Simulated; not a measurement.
# PdTi, PBEsol +U with spin-orbit coupling: a self-consistent calculation at fixed positions

Program: an electronic-structure code (development build), plane waves with its own PAW datasets. The cell is a known structure type with other elements put in, at an estimated volume. It was generated, and needn't be a real material.

## Input

Lengths are in Å, energies in eV and positions fractional. Keys for the starting density, mixing and convergence are left out.

```yaml
crystal:
  lattice:
    - [3.046077, 0.0, 0.0]
    - [0.0, 3.046077, 0.0]
    - [0.0, 0.0, 3.046077]
  atoms:
    - { symbol: Pd, position: [0.0, 0.0, 0.0], spin: 1, spin_axis: [-0.36593, -0.65452, -0.66159] }
    - { symbol: Ti, position: [0.5, 0.5, 0.5], spin: 1, spin_axis: [-0.36593, -0.65452, -0.66159] }
kpoints:
  mp_grid: { grid: [6, 6, 6], shift: [0.0, 0.0, 0.0] }
magnetization:
  noncollinear: true
  spin_orbit: true
scf:
  occupations: { method: fermi_dirac, width: 0.0185 }
hamiltonian:
  pseudopotentials: { kind: paw_fr }
  xc: pbesol
  hubbard:
    projectors: all-electron-ortho-atomic
    sites: [{ species: Ti, l: d, u_eff: 4.12 }]
basis:
  ecutwfc: 420
```

## Result

- Free energy: -9379.6295 eV per cell, -4689.8147 eV per atom (its zero depends on the PAW datasets)
- Energy extrapolated to zero smearing: -9379.6292 eV per cell
- Valence electrons: 30
- k-points at the start of the run: 112
- Spin: spinor wavefunctions
- Total spin moment of the cell: about (-0.8, -0.8, 0.8) μB

Electrons near each atom are the smooth valence density's integral over a sphere (radii in Å: Pd 1.40, Ti 1.40). The spheres may overlap, only waves up to 11 Å⁻¹ are summed, and the values aren't ionic charges. The spin moments are the program's own, under a smooth weight round each atom that overlaps its neighbours', so an atom can show some of a neighbour's spin and they needn't add up to the total.

| Atom | Electrons | Spin moment (x, y, z), μB |
|---|---|---|
| Pd 1 | 17.70 | -0.04, -0.04, 0.04 |
| Ti 2 | 11.16 | -0.60, -0.60, 0.60 |

Eigenvalues of the Hubbard occupation matrices (spin and orbital together):

- Ti 2 3d: 0.08 0.08 0.15 0.15 0.18 0.19 0.21 0.24 0.80 0.81

Long-wave Fourier components of the smooth valence density, as its integral over the cell times exp(-iG·r), in electrons:

| h k l | d, Å | Re | Im |
|---|---|---|---|
| 0 0 1 | 3.046 | 4.42 | 0.00 |
| 0 1 0 | 3.046 | 4.42 | 0.00 |
| 1 0 0 | 3.046 | 4.42 | 0.00 |
| 0 1 1 | 2.154 | 13.4 | 0.00 |
| 0 1 -1 | 2.154 | 13.5 | 0.00 |
| 1 0 1 | 2.154 | 13.4 | 0.00 |
| 1 0 -1 | 2.154 | 13.5 | 0.00 |
| 1 1 0 | 2.154 | 13.5 | 0.00 |
| 1 -1 0 | 2.154 | 13.4 | 0.00 |
| 1 1 1 | 1.759 | 1.81 | 0.00 |
| 1 1 -1 | 1.759 | 1.85 | 0.00 |
| 1 -1 1 | 1.759 | 1.81 | 0.00 |
| 1 -1 -1 | 1.759 | 1.81 | 0.00 |
| 0 0 2 | 1.523 | 7.43 | 0.00 |

This state isn't known to be the ground state.
